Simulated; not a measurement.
# AuZn2Cu, PBE: a self-consistent calculation at fixed positions

Program: an electronic-structure code (development build), plane waves with its own PAW datasets. The cell is strained, with displaced atoms. It was generated, and needn't be a real material.

## Input

Lengths are in Å, energies in eV and positions fractional. Keys for the starting density, mixing and convergence are left out.

```yaml
crystal:
  lattice:
    - [8.2e-05, 2.983936, 2.983411]
    - [2.983504, 0.000278, 2.983215]
    - [2.983643, 2.983879, 0.00014]
  atoms:
    - { symbol: Au, position: [0.956993, 0.075441, 0.012458] }
    - { symbol: Zn, position: [0.238774, 0.292011, 0.205909] }
    - { symbol: Zn, position: [0.785375, 0.660746, 0.776715] }
    - { symbol: Cu, position: [0.510019, 0.490836, 0.421622] }
kpoints:
  mp_grid: { grid: [5, 5, 5], shift: [0.0, 0.0, 0.0] }
magnetization:
  spin_polarized: false
scf:
  occupations: { method: fermi_dirac }
  lower_state_search: "off"
hamiltonian:
  pseudopotentials: { kind: paw }
  xc: pbe
basis:
  ecutwfc: 420
```

## Result

- Free energy: -26410.2828 eV per cell, -6602.5707 eV per atom (its zero depends on the PAW datasets)
- Energy extrapolated to zero smearing: -26410.2672 eV per cell
- Valence electrons: 62
- k-points at the start of the run: 63
- Spin: not polarised

Electrons near each atom are the smooth valence density's integral over a sphere (radii in Å: Au 1.40, Zn 1.40, Cu 1.40). The spheres may overlap, only waves up to 11 Å⁻¹ are summed, and the values aren't ionic charges.

| Atom | Electrons |
|---|---|
| Au 1 | 18.47 |
| Zn 2 | 11.80 |
| Zn 3 | 12.41 |
| Cu 4 | 18.96 |

Long-wave Fourier components of the smooth valence density, as its integral over the cell times exp(-iG·r), in electrons:

| h k l | d, Å | Re | Im |
|---|---|---|---|
| 1 1 1 | 3.445 | -0.31 | -10.8 |
| 1 0 0 | 3.445 | -0.19 | 4.27 |
| 0 0 1 | 3.445 | 3.43 | -8.12 |
| 0 1 0 | 3.445 | -11.0 | -7.96 |
| 1 0 1 | 2.984 | 8.96 | 8.66 |
| 0 1 1 | 2.983 | 6.11 | -1.85 |
| 1 1 0 | 2.983 | 9.76 | -3.65 |
| 1 1 2 | 2.110 | 26.5 | 9.48 |
| 2 1 1 | 2.110 | 31.6 | 5.45 |
| 1 -1 0 | 2.110 | 28.3 | 1.26 |
| 1 0 -1 | 2.110 | 30.3 | -5.35 |
| 1 2 1 | 2.110 | 27.1 | 4.14 |
| 0 1 -1 | 2.110 | 28.3 | -6.97 |
| 2 1 2 | 1.799 | 3.15 | -8.34 |

This state isn't known to be the ground state.
